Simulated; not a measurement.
# Cu4S4Fe4Hg4, PBE: a self-consistent calculation at fixed positions

Program: an electronic-structure code (development build), plane waves with its own PAW datasets. The cell is disordered. It was generated, and needn't be a real material.

## Input

Lengths are in Å, energies in eV and positions fractional. Keys for the starting density, mixing and convergence are left out.

```yaml
crystal:
  lattice:
    - [5.443069, 0.183578, -0.043454]
    - [-0.542908, 7.261894, -0.160839]
    - [0.776925, -0.737182, 9.090711]
  atoms:
    - { symbol: Cu, position: [0.061424, 0.68822, 0.147747] }
    - { symbol: Cu, position: [0.149816, 0.563414, 0.434236] }
    - { symbol: Cu, position: [0.3827, 0.170072, 0.107792] }
    - { symbol: Cu, position: [0.894623, 0.065991, 0.242434] }
    - { symbol: S, position: [0.425885, 0.499762, 0.972891] }
    - { symbol: S, position: [0.301226, 0.18018, 0.42966] }
    - { symbol: S, position: [0.907193, 0.098344, 0.742863] }
    - { symbol: S, position: [0.446075, 0.08754, 0.692474] }
    - { symbol: Fe, position: [0.764478, 0.29366, 0.52197] }
    - { symbol: Fe, position: [0.18428, 0.860604, 0.874329] }
    - { symbol: Fe, position: [0.542455, 0.854552, 0.436543] }
    - { symbol: Fe, position: [0.920398, 0.317554, 0.009156] }
    - { symbol: Hg, position: [0.79903, 0.722541, 0.676152] }
    - { symbol: Hg, position: [0.630154, 0.486211, 0.273332] }
    - { symbol: Hg, position: [0.668145, 0.841765, 0.996406] }
    - { symbol: Hg, position: [0.148123, 0.438645, 0.730244] }
kpoints:
  mp_grid: { grid: [4, 3, 2], shift: [0.0, 0.0, 0.0] }
magnetization:
  spin_polarized: false
scf:
  occupations: { method: fermi_dirac }
  lower_state_search: "off"
hamiltonian:
  pseudopotentials: { kind: paw }
  xc: pbe
basis:
  ecutwfc: 420
```

## Result

- Free energy: -103267.4641 eV per cell, -6454.2165 eV per atom (its zero depends on the PAW datasets)
- Energy extrapolated to zero smearing: -103266.8550 eV per cell
- Valence electrons: 244
- k-points at the start of the run: 14
- Spin: not polarised

Electrons near each atom are the smooth valence density's integral over a sphere (radii in Å: Cu 1.40, S 1.32, Fe 1.40, Hg 1.40). The spheres may overlap, only waves up to 11 Å⁻¹ are summed, and the values aren't ionic charges.

| Atom | Electrons |
|---|---|
| Cu 1 | 18.02 |
| Cu 2 | 18.04 |
| Cu 3 | 18.01 |
| Cu 4 | 17.99 |
| S 5 | 5.04 |
| S 6 | 4.99 |
| S 7 | 5.07 |
| S 8 | 5.01 |
| Fe 9 | 14.97 |
| Fe 10 | 14.98 |
| Fe 11 | 14.91 |
| Fe 12 | 14.92 |
| Hg 13 | 18.49 |
| Hg 14 | 18.46 |
| Hg 15 | 18.48 |
| Hg 16 | 18.47 |

Long-wave Fourier components of the smooth valence density, as its integral over the cell times exp(-iG·r), in electrons:

| h k l | d, Å | Re | Im |
|---|---|---|---|
| 0 0 1 | 9.077 | 9.75 | -19.3 |
| 0 1 0 | 7.237 | -12.4 | 10.3 |
| 0 1 -1 | 5.976 | 32.4 | 3.81 |
| 1 0 0 | 5.428 | 22.0 | 14.6 |
| 0 1 1 | 5.387 | 11.0 | -0.25 |
| 1 0 1 | 4.810 | 16.6 | 1.76 |
| 0 0 2 | 4.538 | 4.40 | -13.5 |
| 1 0 -1 | 4.521 | -2.56 | -20.3 |
| 1 -1 0 | 4.413 | -16.5 | 10.4 |
| 1 1 0 | 4.275 | -20.8 | 14.9 |
| 1 -1 1 | 4.173 | 3.29 | -15.0 |
| 0 1 -2 | 4.043 | 20.7 | -1.84 |
| 1 1 -1 | 3.879 | -6.63 | 23.1 |
| 1 1 1 | 3.857 | 4.05 | -26.5 |

This state isn't known to be the ground state.
